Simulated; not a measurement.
# NiCr2S4, r2SCAN: a self-consistent calculation at fixed positions

Program: an electronic-structure code (development build), plane waves with its own PAW datasets. The cell is strained, with displaced atoms. It was generated, and needn't be a real material.

## Input

Lengths are in Å, energies in eV and positions fractional. Keys for the starting density, mixing and convergence are left out.

```yaml
crystal:
  lattice:
    - [-0.00254, 3.477503, -0.010714]
    - [6.081697, -0.004412, 0.004909]
    - [-2.942216, 1.758329, -5.668449]
  atoms:
    - { symbol: Ni, position: [0.512781, 0.521392, 0.972873] }
    - { symbol: Cr, position: [0.260866, 0.758741, 0.541888] }
    - { symbol: Cr, position: [0.734805, 0.228386, 0.480286] }
    - { symbol: S, position: [0.866245, 0.449097, 0.26034] }
    - { symbol: S, position: [0.123185, 0.557017, 0.74255] }
    - { symbol: S, position: [0.333018, 0.917888, 0.22179] }
    - { symbol: S, position: [0.610517, 0.021958, 0.734245] }
kpoints:
  mp_grid: { grid: [5, 4, 3], shift: [0.5, 0.5, 0.0] }
magnetization:
  spin_polarized: false
scf:
  occupations: { method: fermi_dirac, width: 0.1419 }
  lower_state_search: "off"
hamiltonian:
  pseudopotentials: { kind: paw }
  xc: r2scan
basis:
  ecutwfc: 500
```

## Result

- Free energy: -16235.5061 eV per cell, -2319.3580 eV per atom (its zero depends on the PAW datasets)
- Energy extrapolated to zero smearing: -16235.1771 eV per cell
- Valence electrons: 70
- k-points at the start of the run: 30
- Spin: not polarised

Electrons near each atom are the smooth valence density's integral over a sphere (radii in Å: Ni 1.38, Cr 1.40, S 1.32). The spheres may overlap, only waves up to 11 Å⁻¹ are summed, and the values aren't ionic charges.

| Atom | Electrons |
|---|---|
| Ni 1 | 17.57 |
| Cr 2 | 13.62 |
| Cr 3 | 13.18 |
| S 4 | 5.31 |
| S 5 | 5.52 |
| S 6 | 5.33 |
| S 7 | 5.43 |

Long-wave Fourier components of the smooth valence density, as the integral over the cell of the density times exp(-iG·r), in electrons:

| h k l | d, Å | Re | Im |
|---|---|---|---|
| 0 0 1 | 5.661 | -7.88 | 4.47 |
| 0 1 0 | 5.395 | -13.9 | 4.11 |
| 0 1 -1 | 5.320 | -12.1 | 4.93 |
| 1 0 1 | 3.330 | -9.11 | -3.00 |
| 1 0 0 | 3.318 | -15.4 | 0.59 |
| 0 1 1 | 3.231 | -19.2 | 0.34 |
| 0 1 -2 | 3.183 | -18.2 | 5.93 |
| 0 2 -1 | 3.040 | 24.4 | -3.68 |
| 1 -1 1 | 3.021 | 26.6 | 0.78 |
| 1 1 0 | 3.017 | 27.7 | -2.67 |
| 0 0 2 | 2.830 | 19.7 | 0.87 |
| 0 2 0 | 2.697 | 1.91 | -3.70 |
| 1 1 1 | 2.678 | -10.3 | -2.21 |
| 1 -1 0 | 2.668 | -11.5 | 1.06 |

This state isn't known to be the ground state. Spin polarisation was switched off, and a magnetic state may lie much lower.
